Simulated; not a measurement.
# W2Co6, r2SCAN: a self-consistent calculation at fixed positions

Program: an electronic-structure code (development build), plane waves with its own PAW datasets. The cell is a known structure type with other elements put in, then strained and with its atoms displaced. It was generated, and needn't be a real material.

## Input

Lengths are in Å, energies in eV and positions fractional. Keys for the starting density, mixing and convergence are left out.

```yaml
crystal:
  lattice:
    - [5.191291, -0.008259, -0.018628]
    - [-2.602798, 4.564452, -0.006646]
    - [-0.01486, -0.014701, 4.194542]
  atoms:
    - { symbol: W, position: [0.345731, 0.663275, 0.262006] }
    - { symbol: W, position: [0.671878, 0.333477, 0.737934] }
    - { symbol: Co, position: [0.847646, 0.688981, 0.254736] }
    - { symbol: Co, position: [0.160562, 0.820967, 0.761915] }
    - { symbol: Co, position: [0.348536, 0.193594, 0.25924] }
    - { symbol: Co, position: [0.170531, 0.358918, 0.716376] }
    - { symbol: Co, position: [0.851772, 0.170334, 0.271998] }
    - { symbol: Co, position: [0.682228, 0.838964, 0.768653] }
kpoints:
  mp_grid: { grid: [4, 4, 4], shift: [0.0, 0.0, 0.5] }
magnetization:
  spin_polarized: false
scf:
  occupations: { method: methfessel_paxton, width: 0.0672 }
  lower_state_search: "off"
hamiltonian:
  pseudopotentials: { kind: paw }
  xc: r2scan
basis:
  ecutwfc: 500
```

## Result

- Free energy: -51581.5125 eV per cell, -6447.6891 eV per atom (its zero depends on the PAW datasets)
- Energy extrapolated to zero smearing: -51581.5118 eV per cell
- Valence electrons: 130
- k-points at the start of the run: 32
- Spin: not polarised

Electrons near each atom are the smooth valence density's integral over a sphere (radii in Å: W 1.40, Co 1.39). The spheres may overlap, only waves up to 11 Å⁻¹ are summed, and the values aren't ionic charges.

| Atom | Electrons |
|---|---|
| W 1 | 12.58 |
| W 2 | 12.51 |
| Co 3 | 17.07 |
| Co 4 | 17.04 |
| Co 5 | 17.08 |
| Co 6 | 17.20 |
| Co 7 | 17.10 |
| Co 8 | 17.07 |

Long-wave Fourier components of the smooth valence density, as its integral over the cell times exp(-iG·r), in electrons:

| h k l | d, Å | Re | Im |
|---|---|---|---|
| 0 1 0 | 4.560 | 0.99 | 1.18 |
| 1 -1 0 | 4.518 | 6.33 | 2.94 |
| 1 0 0 | 4.505 | 6.89 | 0.47 |
| 0 0 1 | 4.194 | -5.03 | -0.30 |
| 0 1 -1 | 3.098 | 13.5 | 7.43 |
| 1 0 -1 | 3.085 | -9.31 | 1.00 |
| 1 -1 -1 | 3.078 | 7.96 | 2.03 |
| 0 1 1 | 3.076 | -8.45 | 4.89 |
| 1 -1 1 | 3.070 | -8.06 | -7.54 |
| 1 0 1 | 3.055 | 6.07 | 2.52 |
| 1 -2 0 | 2.627 | -10.7 | -1.91 |
| 1 1 0 | 2.620 | -10.3 | 8.63 |
| 2 -1 0 | 2.596 | -10.9 | 3.90 |
| 0 2 0 | 2.280 | -39.6 | 4.88 |

This state isn't known to be the ground state.
